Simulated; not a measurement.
# La2Br2, a composed functional: a self-consistent calculation at fixed positions

Program: an electronic-structure code (development build), plane waves with its own PAW datasets. The cell is disordered. It was generated, and needn't be a real material.

## Input

Lengths are in Å, energies in eV and positions fractional. Keys for the starting density, mixing and convergence are left out.

```yaml
crystal:
  lattice:
    - [4.963821, -0.309918, 0.080696]
    - [-0.309716, 5.530927, 1.120273]
    - [0.049755, -0.739793, 5.227744]
  atoms:
    - { symbol: La, position: [0.602211, 0.087597, 0.499416] }
    - { symbol: La, position: [0.514783, 0.559174, 0.977957] }
    - { symbol: Br, position: [0.975411, 0.178581, 0.98254] }
    - { symbol: Br, position: [0.083407, 0.695849, 0.418348] }
kpoints:
  mp_grid: { grid: [4, 3, 4], shift: [0.0, 0.0, 0.5] }
magnetization:
  spin_polarized: false
scf:
  occupations: { method: fermi_dirac }
  lower_state_search: "off"
hamiltonian:
  pseudopotentials: { kind: paw }
  xc:
    exchange: { pbe: { weight: 1.0, kappa: 0.587, mu: 0.2109 } }
    correlation: lyp
basis:
  ecutwfc: 420
```

## Result

- Free energy: -18012.0895 eV per cell, -4503.0224 eV per atom (its zero depends on the PAW datasets)
- Energy extrapolated to zero smearing: -18011.9890 eV per cell
- Valence electrons: 36
- k-points at the start of the run: 24
- Spin: not polarised

Electrons near each atom are the smooth valence density's integral over a sphere (radii in Å: La 1.40, Br 1.40). The spheres may overlap, only waves up to 11 Å⁻¹ are summed, and the values aren't ionic charges.

| Atom | Electrons |
|---|---|
| La 1 | 8.20 |
| La 2 | 8.20 |
| Br 3 | 6.08 |
| Br 4 | 6.05 |

Long-wave Fourier components of the smooth valence density, as its integral over the cell times exp(-iG·r), in electrons:

| h k l | d, Å | Re | Im |
|---|---|---|---|
| 0 1 0 | 5.605 | -0.09 | -1.03 |
| 0 0 1 | 5.266 | 0.55 | -1.03 |
| 1 0 0 | 4.938 | -3.75 | 3.27 |
| 0 1 1 | 3.965 | -5.10 | -2.11 |
| 1 -1 0 | 3.936 | -2.16 | 3.42 |
| 0 1 -1 | 3.723 | -8.57 | -2.32 |
| 1 0 1 | 3.679 | -1.21 | -2.45 |
| 1 0 -1 | 3.531 | 0.95 | 1.45 |
| 1 1 0 | 3.511 | 5.47 | 3.09 |
| 1 -1 -1 | 3.170 | 13.1 | 3.72 |
| 1 -1 1 | 3.136 | 9.73 | 7.32 |
| 1 1 1 | 3.018 | 8.21 | -10.1 |
| 1 1 -1 | 2.833 | 3.82 | -9.65 |
| 0 2 0 | 2.802 | 0.60 | -8.75 |

This state isn't known to be the ground state.
